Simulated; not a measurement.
# Se6Yb2Nd2, a composed functional: a self-consistent calculation at fixed positions

Program: an electronic-structure code (development build), plane waves with its own PAW datasets. The cell is a slab in vacuum. It was generated, and needn't be a real material.

## Input

Lengths are in Å, energies in eV and positions fractional. Keys for the starting density, mixing and convergence are left out.

```yaml
crystal:
  lattice:
    - [10.174169, 0.0, 0.0]
    - [0.136107, -6.940889, 0.0]
    - [0.0, 0.0, 19.93521596]
  atoms:
    - { symbol: Se, position: [0.756582, 0.942626, 0.52137548] }
    - { symbol: Se, position: [0.256305, 0.265728, 0.48803244] }
    - { symbol: Yb, position: [0.01231, 0.088911, 0.50716202] }
    - { symbol: Yb, position: [0.50656, 0.093554, 0.50300261] }
    - { symbol: Se, position: [0.954393, 0.453211, 0.56703028] }
    - { symbol: Se, position: [0.435689, 0.729477, 0.43527961] }
    - { symbol: Se, position: [0.06942, 0.739055, 0.42638114] }
    - { symbol: Se, position: [0.563233, 0.460155, 0.57361887] }
    - { symbol: Nd, position: [0.752873, 0.539722, 0.45325674] }
    - { symbol: Nd, position: [0.257667, 0.639444, 0.55449984] }
kpoints:
  mp_grid: { grid: [2, 3, 1], shift: [0.5, 0.0, 0.0] }
magnetization:
  spin_polarized: false
scf:
  occupations: { method: fermi_dirac }
hamiltonian:
  pseudopotentials: { kind: paw }
  xc: { exchange: r2scan, correlation: pbe }
efield:
  axis: 3
  dipole_correction: true
basis:
  ecutwfc: 500
```

## Result

- Free energy: -75165.9905 eV per cell, -7516.5990 eV per atom (its zero depends on the PAW datasets)
- Energy extrapolated to zero smearing: -75165.4535 eV per cell
- Valence electrons: 172
- k-points at the start of the run: 3
- Spin: not polarised

Electrons near each atom are the smooth valence density's integral over a sphere (radii in Å: Se 1.40, Yb 1.40, Nd 1.40). The spheres may overlap, only waves up to 11 Å⁻¹ are summed, and the values aren't ionic charges.

| Atom | Electrons |
|---|---|
| Se 1 | 15.05 |
| Se 2 | 15.08 |
| Yb 3 | 21.89 |
| Yb 4 | 21.89 |
| Se 5 | 14.93 |
| Se 6 | 14.89 |
| Se 7 | 14.85 |
| Se 8 | 14.90 |
| Nd 9 | 11.36 |
| Nd 10 | 11.37 |

Long-wave Fourier components of the smooth valence density, as its integral over the cell times exp(-iG·r), in electrons:

| h k l | d, Å | Re | Im |
|---|---|---|---|
| 0 0 1 | 19.935 | -162 | 3.28 |
| 1 0 0 | 10.172 | -0.01 | -3.07 |
| 0 0 2 | 9.968 | 136 | -6.01 |
| 1 0 1 | 9.061 | -5.54 | 2.29 |
| 1 0 -1 | 9.061 | 5.78 | 3.29 |
| 1 0 2 | 7.119 | 9.57 | -1.77 |
| 1 0 -2 | 7.119 | -10.4 | -2.31 |
| 0 1 0 | 6.941 | -1.29 | 0.25 |
| 0 0 3 | 6.645 | -99.5 | 7.86 |
| 0 1 1 | 6.555 | 10.3 | -4.90 |
| 0 1 -1 | 6.555 | -15.5 | 9.79 |
| 1 1 0 | 5.786 | 1.24 | 2.92 |
| 0 1 2 | 5.696 | -9.21 | 2.42 |
| 0 1 -2 | 5.696 | 35.6 | -21.9 |

This state isn't known to be the ground state.
